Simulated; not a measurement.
# Li2GePb, PBE: a self-consistent calculation at fixed positions

Program: an electronic-structure code (development build), plane waves with its own PAW datasets. The cell is a known structure type with other elements put in, then strained and with its atoms displaced. It was generated, and needn't be a real material.

## Input

Lengths are in Å, energies in eV and positions fractional. Keys for the starting density, mixing and convergence are left out.

```yaml
crystal:
  lattice:
    - [-0.025974, 3.255313, 3.352974]
    - [3.304634, -0.026413, 3.353414]
    - [3.346405, 3.297524, -0.068184]
  atoms:
    - { symbol: Li, position: [0.265543, 0.241086, 0.245452] }
    - { symbol: Li, position: [0.48504, 0.50431, 0.519519] }
    - { symbol: Ge, position: [0.99899, 9.0e-05, 0.99984] }
    - { symbol: Pb, position: [0.753946, 0.750882, 0.747624] }
kpoints:
  mp_grid: { grid: [5, 5, 5], shift: [0.5, 0.0, 0.5] }
magnetization:
  spin_polarized: false
scf:
  occupations: { method: fermi_dirac }
  lower_state_search: "off"
hamiltonian:
  pseudopotentials: { kind: paw }
  xc: pbe
basis:
  ecutwfc: 420
```

## Result

- Free energy: -16610.9446 eV per cell, -4152.7361 eV per atom (its zero depends on the PAW datasets)
- Energy extrapolated to zero smearing: -16610.9149 eV per cell
- Valence electrons: 34
- k-points at the start of the run: 63
- Spin: not polarised

Electrons near each atom are the smooth valence density's integral over a sphere (radii in Å: Li 1.40, Ge 1.40, Pb 1.40). The spheres may overlap, only waves up to 11 Å⁻¹ are summed, and the values aren't ionic charges.

| Atom | Electrons |
|---|---|
| Li 1 | 2.61 |
| Li 2 | 2.65 |
| Ge 3 | 12.86 |
| Pb 4 | 12.13 |

Long-wave Fourier components of the smooth valence density, as its integral over the cell times exp(-iG·r), in electrons:

| h k l | d, Å | Re | Im |
|---|---|---|---|
| 0 0 1 | 3.912 | 8.87 | 7.60 |
| 0 1 0 | 3.848 | 9.05 | 7.28 |
| 1 0 0 | 3.847 | 8.92 | 7.11 |
| 1 1 1 | 3.808 | 8.73 | -6.98 |
| 1 1 0 | 3.386 | 1.91 | 0.53 |
| 0 1 1 | 3.338 | 1.92 | -0.55 |
| 1 0 1 | 3.289 | 1.97 | 0.23 |
| 1 0 -1 | 2.401 | 17.2 | -0.03 |
| 0 1 -1 | 2.384 | 17.2 | 0.07 |
| 1 2 1 | 2.354 | 16.9 | -0.13 |
| 1 1 2 | 2.348 | 16.9 | -0.20 |
| 1 -1 0 | 2.338 | 16.8 | -0.10 |
| 2 1 1 | 2.336 | 16.8 | -0.23 |
| 1 1 -1 | 2.058 | 6.05 | 2.70 |

This state isn't known to be the ground state.
